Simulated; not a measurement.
# Li2V2Te4, a composed functional: a self-consistent calculation at fixed positions

Program: an electronic-structure code (development build), plane waves with its own PAW datasets. The cell is a known structure type with other elements put in, at an estimated volume. It was generated, and needn't be a real material.

## Input

Lengths are in Å, energies in eV and positions fractional. Keys for the starting density, mixing and convergence are left out.

```yaml
crystal:
  lattice:
    - [5.756631, 0.0, 0.0]
    - [-0.153106, 5.785265, 0.0]
    - [-0.084005, -0.2768, 5.776698]
  atoms:
    - { symbol: Li, position: [0.28051, 0.71827, 0.05509] }
    - { symbol: Li, position: [0.71949, 0.28173, 0.94491] }
    - { symbol: V, position: [0.19532, 0.25035, 0.46241] }
    - { symbol: V, position: [0.80468, 0.74965, 0.53759] }
    - { symbol: Te, position: [0.2405, 0.73007, 0.50507] }
    - { symbol: Te, position: [0.7595, 0.26993, 0.49493] }
    - { symbol: Te, position: [0.25594, 0.26957, 0.03252] }
    - { symbol: Te, position: [0.74406, 0.73043, 0.96748] }
kpoints:
  mp_grid: { grid: [3, 3, 3], shift: [0.0, 0.0, 0.5] }
magnetization:
  spin_polarized: false
scf:
  occupations: { method: fermi_dirac, width: 0.0649 }
  lower_state_search: "off"
hamiltonian:
  pseudopotentials: { kind: paw }
  xc: { exchange: { slater: 0.78, pbe: 0.22 }, correlation: pbesol }
basis:
  ecutwfc: 420
```

## Result

- Free energy: -33413.8191 eV per cell, -4176.7274 eV per atom (its zero depends on the PAW datasets)
- Energy extrapolated to zero smearing: -33413.7278 eV per cell
- Valence electrons: 96
- k-points at the start of the run: 14
- Spin: not polarised

Electrons near each atom are the smooth valence density's integral over a sphere (radii in Å: Li 1.40, V 1.40, Te 1.40). The spheres may overlap, only waves up to 11 Å⁻¹ are summed, and the values aren't ionic charges.

| Atom | Electrons |
|---|---|
| Li 1 | 2.77 |
| Li 2 | 2.77 |
| V 3 | 11.98 |
| V 4 | 11.98 |
| Te 5 | 14.19 |
| Te 6 | 14.19 |
| Te 7 | 14.18 |
| Te 8 | 14.18 |

Long-wave Fourier components of the smooth valence density, as its integral over the cell times exp(-iG·r), in electrons:

| h k l | d, Å | Re | Im |
|---|---|---|---|
| 0 1 0 | 5.779 | -7.79 | 0.00 |
| 0 0 1 | 5.777 | -17.6 | 0.00 |
| 1 0 0 | 5.754 | 7.29 | 0.00 |
| 0 1 -1 | 4.187 | 8.21 | 0.00 |
| 1 -1 0 | 4.134 | 14.7 | 0.00 |
| 1 0 -1 | 4.109 | 0.31 | 0.00 |
| 1 0 1 | 4.045 | -19.5 | 0.00 |
| 1 1 0 | 4.023 | -14.4 | 0.00 |
| 0 1 1 | 3.991 | -9.30 | 0.00 |
| 1 -1 1 | 3.399 | 23.5 | 0.00 |
| 1 1 -1 | 3.372 | -19.4 | 0.00 |
| 1 -1 -1 | 3.326 | 18.5 | 0.00 |
| 1 1 1 | 3.235 | -20.3 | 0.00 |
| 0 2 0 | 2.889 | -54.3 | 0.00 |

This state isn't known to be the ground state.
